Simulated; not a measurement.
# Bi2Fe2O6, BLYP: a self-consistent calculation at fixed positions

Program: an electronic-structure code (development build), plane waves with its own PAW datasets. The cell matches entry 2102911 of the Crystallography Open Database, at 0.980 times its volume per atom.

## Input

Lengths are in Å, energies in eV and positions fractional. Keys for the starting density, mixing and convergence are left out.

```yaml
crystal:
  lattice:
    - [2.77622803, 1.60285244, 4.6054555]
    - [-2.77622803, 1.60285244, 4.6054555]
    - [0.0, -3.20571481, 4.6054555]
  atoms:
    - { symbol: Bi, position: [0.0, 0.0, 0.0] }
    - { symbol: Bi, position: [0.5, 0.5, 0.5] }
    - { symbol: Fe, position: [0.22084, 0.22084, 0.22084] }
    - { symbol: Fe, position: [0.72084, 0.72084, 0.72084] }
    - { symbol: O, position: [0.40019, 0.52289, 0.93529] }
    - { symbol: O, position: [0.93529, 0.40019, 0.52289] }
    - { symbol: O, position: [0.52289, 0.93529, 0.40019] }
    - { symbol: O, position: [0.43529, 0.02289, 0.90019] }
    - { symbol: O, position: [0.02289, 0.90019, 0.43529] }
    - { symbol: O, position: [0.90019, 0.43529, 0.02289] }
kpoints:
  mp_grid: { grid: [4, 4, 4], shift: [0.5, 0.5, 0.5] }
magnetization:
  spin_polarized: false
scf:
  occupations: { method: gaussian, width: 0.1373 }
  lower_state_search: "off"
hamiltonian:
  pseudopotentials: { kind: paw }
  xc: blyp
basis:
  ecutwfc: 420
```

## Result

- Free energy: -37239.1851 eV per cell, -3723.9185 eV per atom (its zero depends on the PAW datasets)
- Energy extrapolated to zero smearing: -37239.1363 eV per cell
- Valence electrons: 98
- k-points at the start of the run: 10
- Spin: not polarised

Electrons near each atom are the smooth valence density's integral over a sphere (radii in Å: Bi 1.40, Fe 1.40, O 0.95). The spheres may overlap, only waves up to 11 Å⁻¹ are summed, and the values aren't ionic charges.

| Atom | Electrons |
|---|---|
| Bi 1 | 12.66 |
| Bi 2 | 12.66 |
| Fe 3 | 16.18 |
| Fe 4 | 16.18 |
| O 5 | 5.66 |
| O 6 | 5.66 |
| O 7 | 5.66 |
| O 8 | 5.66 |
| O 9 | 5.66 |
| O 10 | 5.66 |

Long-wave Fourier components of the smooth valence density, as its integral over the cell times exp(-iG·r), in electrons:

| h k l | d, Å | Re | Im |
|---|---|---|---|
| 1 0 1 | 3.947 | -10.3 | -15.8 |
| 0 1 1 | 3.947 | -10.3 | -15.8 |
| 1 1 0 | 3.947 | -10.3 | -15.8 |
| 1 1 2 | 2.805 | 26.4 | 8.55 |
| 2 1 1 | 2.805 | 26.4 | 8.55 |
| 1 2 1 | 2.805 | 26.4 | 8.55 |
| 0 1 -1 | 2.776 | 26.6 | 0.00 |
| 1 0 -1 | 2.776 | 26.6 | 0.00 |
| 1 -1 0 | 2.776 | 26.6 | 0.00 |
| 1 0 2 | 2.378 | 8.38 | -6.71 |
| 0 1 2 | 2.378 | -8.38 | 6.71 |
| 2 0 1 | 2.378 | -8.38 | 6.71 |
| 0 2 1 | 2.378 | 8.38 | -6.71 |
| 1 2 0 | 2.378 | -8.38 | 6.71 |

This state isn't known to be the ground state.
